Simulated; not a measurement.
# Ga2CaAl2, r2SCAN: a self-consistent calculation at fixed positions

Program: an electronic-structure code (development build), plane waves with its own PAW datasets. The cell is strained, with displaced atoms. It was generated, and needn't be a real material.

## Input

Lengths are in Å, energies in eV and positions fractional. Keys for the starting density, mixing and convergence are left out.

```yaml
crystal:
  lattice:
    - [-0.056444, 4.287156, -0.113865]
    - [4.273049, -0.056444, -0.008123]
    - [2.11876, 2.261945, -5.689726]
  atoms:
    - { symbol: Ga, position: [0.397179, 0.390796, 0.23462] }
    - { symbol: Ga, position: [0.577285, 0.574069, 0.836703] }
    - { symbol: Ca, position: [0.976349, 0.999488, 0.024768] }
    - { symbol: Al, position: [0.720465, 0.280358, 0.496969] }
    - { symbol: Al, position: [0.195181, 0.792494, 0.466243] }
kpoints:
  mp_grid: { grid: [5, 5, 3], shift: [0.0, 0.0, 0.5] }
magnetization:
  spin_polarized: false
scf:
  occupations: { method: fermi_dirac, width: 0.1194 }
  lower_state_search: "off"
hamiltonian:
  pseudopotentials: { kind: paw }
  xc: r2scan
basis:
  ecutwfc: 500
```

## Result

- Free energy: -10484.1304 eV per cell, -2096.8261 eV per atom (its zero depends on the PAW datasets)
- Energy extrapolated to zero smearing: -10484.0857 eV per cell
- Valence electrons: 42
- k-points at the start of the run: 38
- Spin: not polarised

Electrons near each atom are the smooth valence density's integral over a sphere (radii in Å: Ga 1.40, Ca 1.40, Al 1.40). The spheres may overlap, only waves up to 11 Å⁻¹ are summed, and the values aren't ionic charges.

| Atom | Electrons |
|---|---|
| Ga 1 | 12.47 |
| Ga 2 | 12.16 |
| Ca 3 | 8.42 |
| Al 4 | 1.99 |
| Al 5 | 2.05 |

Long-wave Fourier components of the smooth valence density, as the integral over the cell of the density times exp(-iG·r), in electrons:

| h k l | d, Å | Re | Im |
|---|---|---|---|
| 0 0 1 | 5.623 | 11.3 | -3.30 |
| 1 0 1 | 4.073 | -9.60 | 2.12 |
| 0 1 1 | 4.000 | -9.32 | 0.78 |
| 0 1 0 | 3.987 | -10.5 | -1.91 |
| 1 0 0 | 3.933 | -10.6 | -0.35 |
| 1 -1 0 | 3.065 | 23.1 | -0.28 |
| 1 1 1 | 2.985 | 22.6 | -0.77 |
| 1 0 2 | 2.897 | 11.5 | -3.03 |
| 0 1 2 | 2.824 | 10.7 | -3.60 |
| 0 0 2 | 2.811 | -7.16 | 4.67 |
| 0 1 -1 | 2.811 | 9.32 | 2.31 |
| 1 0 -1 | 2.749 | 8.94 | 2.76 |
| 1 -1 1 | 2.731 | 10.6 | -1.10 |
| 1 1 2 | 2.681 | 8.84 | -1.63 |

This state isn't known to be the ground state.
